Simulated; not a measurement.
# S2Cu2CeErO2, a composed functional: a self-consistent calculation at fixed positions

Program: an electronic-structure code (development build), plane waves with its own PAW datasets. The cell is a crystal's, with a point defect. It was generated, and needn't be a real material.

## Input

Lengths are in Å, energies in eV and positions fractional. Keys for the starting density, mixing and convergence are left out.

```yaml
crystal:
  lattice:
    - [3.82701, -0.043068, -0.030106]
    - [-0.043068, 3.859776, 0.078491]
    - [-0.064063, 0.167024, 8.236981]
  atoms:
    - { symbol: S, position: [0.242336, 0.277999, 0.673572] }
    - { symbol: S, position: [0.759405, 0.746171, 0.342283] }
    - { symbol: Cu, position: [0.255761, 0.731106, 0.490591] }
    - { symbol: Cu, position: [0.765658, 0.268732, 0.481096] }
    - { symbol: Ce, position: [0.269775, 0.23329, 0.150755] }
    - { symbol: Er, position: [0.718661, 0.735365, 0.856363] }
    - { symbol: O, position: [0.251719, 0.761981, 0.002082] }
    - { symbol: O, position: [0.731512, 0.240946, 0.996659] }
kpoints:
  mp_grid: { grid: [5, 5, 3], shift: [0.5, 0.5, 0.5] }
magnetization:
  spin_polarized: false
scf:
  occupations: { method: fermi_dirac }
  lower_state_search: "off"
hamiltonian:
  pseudopotentials: { kind: paw }
  xc:
    exchange: { pbe: { weight: 1.0, kappa: 0.843, mu: 0.2121 } }
    correlation: pbesol
basis:
  ecutwfc: 420
```

## Result

- Free energy: -34880.1947 eV per cell, -4360.0243 eV per atom (its zero depends on the PAW datasets)
- Energy extrapolated to zero smearing: -34879.8384 eV per cell
- Valence electrons: 96
- k-points at the start of the run: 38
- Spin: not polarised

Electrons near each atom are the smooth valence density's integral over a sphere (radii in Å: S 1.32, Cu 1.40, Ce 1.40, Er 1.40, O 0.95). The spheres may overlap, only waves up to 11 Å⁻¹ are summed, and the values aren't ionic charges.

| Atom | Electrons |
|---|---|
| S 1 | 5.44 |
| S 2 | 5.67 |
| Cu 3 | 18.90 |
| Cu 4 | 18.90 |
| Ce 5 | 9.47 |
| Er 6 | 20.15 |
| O 7 | 5.74 |
| O 8 | 5.75 |

Long-wave Fourier components of the smooth valence density, as its integral over the cell times exp(-iG·r), in electrons:

| h k l | d, Å | Re | Im |
|---|---|---|---|
| 0 0 1 | 8.231 | -11.3 | 4.81 |
| 0 0 2 | 4.116 | 32.5 | 16.3 |
| 0 1 0 | 3.857 | -4.70 | 10.2 |
| 1 0 0 | 3.826 | -3.33 | 9.78 |
| 0 1 1 | 3.548 | -8.12 | 4.31 |
| 1 0 -1 | 3.490 | 6.29 | 8.24 |
| 1 0 1 | 3.450 | -14.4 | 4.16 |
| 0 1 -1 | 3.439 | 16.1 | 7.87 |
| 0 1 2 | 2.873 | -22.3 | -3.21 |
| 1 0 -2 | 2.823 | 24.2 | 0.02 |
| 1 0 2 | 2.781 | -21.9 | -3.76 |
| 0 1 -2 | 2.759 | 16.7 | 0.66 |
| 1 -1 0 | 2.747 | -14.4 | 2.21 |
| 0 0 3 | 2.744 | -30.1 | -3.36 |

This state isn't known to be the ground state.
